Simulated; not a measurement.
# Tl4Zr2Se6, a composed functional: a self-consistent calculation at fixed positions

Program: an electronic-structure code (development build), plane waves with its own PAW datasets. The cell is a known structure type with other elements put in, at an estimated volume. It was generated, and needn't be a real material.

## Input

Lengths are in Å, energies in eV and positions fractional. Keys for the starting density, mixing and convergence are left out.

```yaml
crystal:
  lattice:
    - [8.11241, 0.0, 0.0]
    - [0.0, 3.858568, 0.0]
    - [-1.37016, 0.0, 10.44117]
  atoms:
    - { symbol: Tl, position: [0.06374, 0.25, 0.66029] }
    - { symbol: Tl, position: [0.93626, 0.75, 0.33971] }
    - { symbol: Tl, position: [0.75009, 0.25, 0.00227] }
    - { symbol: Tl, position: [0.24991, 0.75, 0.99773] }
    - { symbol: Zr, position: [0.41111, 0.25, 0.33548] }
    - { symbol: Zr, position: [0.58889, 0.75, 0.66452] }
    - { symbol: Se, position: [0.1362, 0.25, 0.1927] }
    - { symbol: Se, position: [0.8638, 0.75, 0.8073] }
    - { symbol: Se, position: [0.4565, 0.25, 0.7868] }
    - { symbol: Se, position: [0.5435, 0.75, 0.2132] }
    - { symbol: Se, position: [0.6888, 0.25, 0.51506] }
    - { symbol: Se, position: [0.3112, 0.75, 0.48494] }
kpoints:
  mp_grid: { grid: [3, 5, 2], shift: [0.5, 0.5, 0.0] }
magnetization:
  spin_polarized: false
scf:
  occupations: { method: fermi_dirac }
  lower_state_search: "off"
hamiltonian:
  pseudopotentials: { kind: paw }
  xc: { exchange: { pbe: 0.33, slater: 0.67 }, correlation: pbe }
basis:
  ecutwfc: 420
```

## Result

- Free energy: -85213.1992 eV per cell, -7101.0999 eV per atom (its zero depends on the PAW datasets)
- Energy extrapolated to zero smearing: -85213.1906 eV per cell
- Valence electrons: 172
- k-points at the start of the run: 12
- Spin: not polarised

Electrons near each atom are the smooth valence density's integral over a sphere (radii in Å: Tl 1.40, Zr 1.40, Se 1.40). The spheres may overlap, only waves up to 11 Å⁻¹ are summed, and the values aren't ionic charges.

| Atom | Electrons |
|---|---|
| Tl 1 | 11.15 |
| Tl 2 | 11.15 |
| Tl 3 | 11.16 |
| Tl 4 | 11.16 |
| Zr 5 | 10.08 |
| Zr 6 | 10.08 |
| Se 7 | 15.04 |
| Se 8 | 15.04 |
| Se 9 | 15.07 |
| Se 10 | 15.07 |
| Se 11 | 15.13 |
| Se 12 | 15.13 |

Long-wave Fourier components of the smooth valence density, as its integral over the cell times exp(-iG·r), in electrons:

| h k l | d, Å | Re | Im |
|---|---|---|---|
| 0 0 1 | 10.441 | -12.8 | 0.00 |
| 1 0 0 | 8.043 | -17.0 | 0.00 |
| 1 0 -1 | 6.815 | 26.2 | 0.00 |
| 1 0 1 | 6.005 | -7.90 | 0.00 |
| 0 0 2 | 5.221 | -15.5 | 0.00 |
| 1 0 -2 | 4.665 | 3.07 | 0.00 |
| 1 0 2 | 4.140 | -4.45 | 0.00 |
| 2 0 0 | 4.022 | 1.15 | 0.00 |
| 2 0 -1 | 3.928 | 6.73 | 0.00 |
| 0 1 1 | 3.619 | 4.70 | 0.00 |
| 0 1 -1 | 3.619 | -4.70 | 0.00 |
| 2 0 1 | 3.599 | -17.0 | 0.00 |
| 0 0 3 | 3.480 | -13.7 | 0.00 |
| 1 1 0 | 3.479 | 0.18 | 0.00 |

This state isn't known to be the ground state.
